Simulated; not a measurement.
# SmAs, PBE: a self-consistent calculation at fixed positions

Program: an electronic-structure code (development build), plane waves with its own PAW datasets. The cell is strained, with displaced atoms. It was generated, and needn't be a real material.

## Input

Lengths are in Å, energies in eV and positions fractional. Keys for the starting density, mixing and convergence are left out.

```yaml
crystal:
  lattice:
    - [0.010737, 2.881824, 2.890349]
    - [2.828604, 0.046369, 2.854717]
    - [2.866591, 2.884178, 0.008383]
  atoms:
    - { symbol: Sm, position: [0.973159, 0.041016, 0.967301] }
    - { symbol: As, position: [0.484745, 0.568641, 0.474672] }
kpoints:
  mp_grid: { grid: [5, 6, 5], shift: [0.0, 0.5, 0.0] }
magnetization:
  spin_polarized: false
scf:
  occupations: { method: fermi_dirac }
  lower_state_search: "off"
hamiltonian:
  pseudopotentials: { kind: paw }
  xc: pbe
basis:
  ecutwfc: 420
```

## Result

- Free energy: -13098.8357 eV per cell, -6549.4179 eV per atom (its zero depends on the PAW datasets)
- Energy extrapolated to zero smearing: -13098.4536 eV per cell
- Valence electrons: 31
- k-points at the start of the run: 75
- Spin: not polarised

Electrons near each atom are the smooth valence density's integral over a sphere (radii in Å: Sm 1.40, As 1.40). The spheres may overlap, only waves up to 11 Å⁻¹ are summed, and the values aren't ionic charges.

| Atom | Electrons |
|---|---|
| Sm 1 | 13.79 |
| As 2 | 14.30 |

Long-wave Fourier components of the smooth valence density, as its integral over the cell times exp(-iG·r), in electrons:

| h k l | d, Å | Re | Im |
|---|---|---|---|
| 1 1 1 | 3.324 | -1.20 | 3.02 |
| 0 0 1 | 3.311 | -1.37 | 0.23 |
| 1 0 0 | 3.307 | -1.40 | 0.56 |
| 0 1 0 | 3.252 | -0.67 | 2.09 |
| 1 1 0 | 2.868 | 17.5 | -3.97 |
| 1 0 1 | 2.859 | 17.1 | 5.46 |
| 0 1 1 | 2.842 | 17.5 | -3.06 |
| 2 1 1 | 2.041 | 12.3 | 0.89 |
| 1 1 2 | 2.033 | 12.2 | 1.52 |
| 1 0 -1 | 2.029 | 12.4 | -0.65 |
| 0 1 -1 | 2.009 | 10.5 | -6.26 |
| 1 2 1 | 2.009 | 10.9 | -4.80 |
| 1 -1 0 | 1.998 | 10.7 | 5.66 |
| 2 1 2 | 1.738 | -2.68 | 1.35 |

This state isn't known to be the ground state.
